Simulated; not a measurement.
# Na3F3O3Mo, PBE: a self-consistent calculation at fixed positions

Program: an electronic-structure code (development build), plane waves with its own PAW datasets. The cell is strained, with displaced atoms. It was generated, and needn't be a real material.

## Input

Lengths are in Å, energies in eV and positions fractional. Keys for the starting density, mixing and convergence are left out.

```yaml
crystal:
  lattice:
    - [-0.018061, -3.353363, 4.777123]
    - [2.758359, -1.643424, -4.683437]
    - [5.950158, 0.032626, -0.000126]
  atoms:
    - { symbol: Na, position: [0.251015, 0.441824, 0.314839] }
    - { symbol: F, position: [0.832716, 0.967727, 0.703328] }
    - { symbol: F, position: [0.378568, 0.183304, 0.686538] }
    - { symbol: F, position: [0.095404, 0.478928, 0.68688] }
    - { symbol: O, position: [0.266533, 0.143528, 0.15779] }
    - { symbol: O, position: [0.709348, 0.947354, 0.171599] }
    - { symbol: O, position: [0.892876, 0.591216, 0.137414] }
    - { symbol: Mo, position: [0.999514, 0.996089, 0.008444] }
    - { symbol: Na, position: [0.771617, 0.474685, 0.810146] }
    - { symbol: Na, position: [0.474047, 0.997531, 0.485742] }
kpoints:
  mp_grid: { grid: [4, 5, 4], shift: [0.0, 0.5, 0.5] }
magnetization:
  spin_polarized: false
scf:
  occupations: { method: cold, width: 0.0207 }
  lower_state_search: "off"
hamiltonian:
  pseudopotentials: { kind: paw }
  xc: pbe
basis:
  ecutwfc: 420
```

## Result

- Free energy: -13550.8152 eV per cell, -1355.0815 eV per atom (its zero depends on the PAW datasets)
- Energy extrapolated to zero smearing: -13550.8152 eV per cell
- Valence electrons: 80
- k-points at the start of the run: 40
- Spin: not polarised

Electrons near each atom are the smooth valence density's integral over a sphere (radii in Å: Na 1.40, F 0.96, O 0.95, Mo 1.40). The spheres may overlap, only waves up to 11 Å⁻¹ are summed, and the values aren't ionic charges.

| Atom | Electrons |
|---|---|
| Na 1 | 8.29 |
| F 2 | 6.72 |
| F 3 | 6.70 |
| F 4 | 6.73 |
| O 5 | 5.69 |
| O 6 | 5.69 |
| O 7 | 5.71 |
| Mo 8 | 13.78 |
| Na 9 | 8.48 |
| Na 10 | 8.41 |

Long-wave Fourier components of the smooth valence density, as its integral over the cell times exp(-iG·r), in electrons:

| h k l | d, Å | Re | Im |
|---|---|---|---|
| 0 0 1 | 4.932 | 4.85 | 3.43 |
| 1 0 0 | 4.755 | 9.93 | -0.53 |
| 1 -1 0 | 4.714 | 7.50 | -2.08 |
| 0 1 1 | 4.657 | 7.44 | 0.40 |
| 1 -1 -1 | 4.175 | 8.33 | -2.95 |
| 1 0 1 | 4.151 | 8.76 | 13.2 |
| 0 1 0 | 4.048 | 8.91 | -8.31 |
| 1 0 -1 | 2.980 | 23.1 | 6.09 |
| 0 1 2 | 2.970 | 17.1 | -5.78 |
| 1 -1 1 | 2.951 | 20.0 | -11.4 |
| 2 -1 0 | 2.918 | 11.5 | 1.84 |
| 1 1 1 | 2.848 | 15.2 | -3.01 |
| 1 -2 -1 | 2.838 | 15.8 | -4.54 |
| 1 -1 -2 | 2.565 | -0.56 | 0.11 |

This state isn't known to be the ground state.
